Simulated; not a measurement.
# Ir4Ge8Tb4, PBE: a self-consistent calculation at fixed positions

Program: an electronic-structure code (development build), plane waves with its own PAW datasets. The cell is a slab in vacuum. It was generated, and needn't be a real material.

## Input

Lengths are in Å, energies in eV and positions fractional. Keys for the starting density, mixing and convergence are left out.

```yaml
crystal:
  lattice:
    - [9.311357, 0.0, 0.0]
    - [1.082609, -4.351877, 0.0]
    - [0.0, 0.0, 16.315018]
  atoms:
    - { symbol: Ir, position: [0.118166, 0.486523, 0.198439] }
    - { symbol: Ir, position: [0.656526, 0.666714, 0.04205] }
    - { symbol: Ir, position: [0.413634, 0.854788, 0.306419] }
    - { symbol: Ir, position: [0.866354, 0.60171, 0.455645] }
    - { symbol: Ge, position: [0.245182, 0.36865, 0.32129] }
    - { symbol: Ge, position: [0.362351, 0.799002, 0.011017] }
    - { symbol: Ge, position: [0.231467, 0.870678, 0.165328] }
    - { symbol: Ge, position: [0.096524, 0.454785, 0.486227] }
    - { symbol: Ge, position: [0.916052, 0.58628, 0.284131] }
    - { symbol: Ge, position: [0.638387, 0.770583, 0.217955] }
    - { symbol: Tb, position: [0.897989, 0.03881, 0.15484] }
    - { symbol: Tb, position: [0.635769, 0.171919, 0.365489] }
    - { symbol: Ge, position: [0.088318, 0.454679, 0.045519] }
    - { symbol: Ge, position: [0.421702, 0.880503, 0.459843] }
    - { symbol: Tb, position: [0.070718, 0.007383, 0.354171] }
    - { symbol: Tb, position: [0.425064, 0.37524, 0.148537] }
kpoints:
  mp_grid: { grid: [2, 4, 1], shift: [0.5, 0.5, 0.0] }
magnetization:
  spin_polarized: false
scf:
  occupations: { method: fermi_dirac }
  lower_state_search: "off"
hamiltonian:
  pseudopotentials: { kind: paw }
  xc: pbe
basis:
  ecutwfc: 420
```

## Result

- Free energy: -121853.1647 eV per cell, -7615.8228 eV per atom (its zero depends on the PAW datasets)
- Energy extrapolated to zero smearing: -121851.4355 eV per cell
- Valence electrons: 256
- k-points at the start of the run: 4
- Spin: not polarised

Electrons near each atom are the smooth valence density's integral over a sphere (radii in Å: Ir 1.40, Ge 1.40, Tb 1.40). The spheres may overlap, only waves up to 11 Å⁻¹ are summed, and the values aren't ionic charges.

| Atom | Electrons |
|---|---|
| Ir 1 | 16.45 |
| Ir 2 | 15.53 |
| Ir 3 | 16.00 |
| Ir 4 | 15.91 |
| Ge 5 | 13.30 |
| Ge 6 | 12.58 |
| Ge 7 | 13.31 |
| Ge 8 | 13.13 |
| Ge 9 | 13.23 |
| Ge 10 | 12.92 |
| Tb 11 | 16.84 |
| Tb 12 | 16.80 |
| Ge 13 | 12.63 |
| Ge 14 | 12.63 |
| Tb 15 | 16.99 |
| Tb 16 | 16.99 |

Long-wave Fourier components of the smooth valence density, as the integral over the cell of the density times exp(-iG·r), in electrons:

| h k l | d, Å | Re | Im |
|---|---|---|---|
| 0 0 1 | 16.315 | -1.78 | -160 |
| 1 0 0 | 9.036 | 9.41 | -26.2 |
| 0 0 2 | 8.158 | -5.89 | 1.15 |
| 1 0 1 | 7.905 | -30.9 | -12.6 |
| 1 0 -1 | 7.905 | 2.12 | 1.38 |
| 1 0 2 | 6.055 | -7.68 | 3.33 |
| 1 0 -2 | 6.055 | 1.99 | 6.27 |
| 0 0 3 | 5.438 | -2.19 | -30.6 |
| 1 0 3 | 4.660 | -11.8 | 1.53 |
| 1 0 -3 | 4.660 | -23.7 | -1.51 |
| 2 0 0 | 4.518 | 15.9 | -5.34 |
| 2 0 1 | 4.354 | -16.2 | -12.0 |
| 2 0 -1 | 4.354 | -6.79 | 4.41 |
| 1 1 0 | 4.353 | -34.6 | -12.3 |

This state isn't known to be the ground state. Spin polarisation was switched off, and a magnetic state may lie much lower.
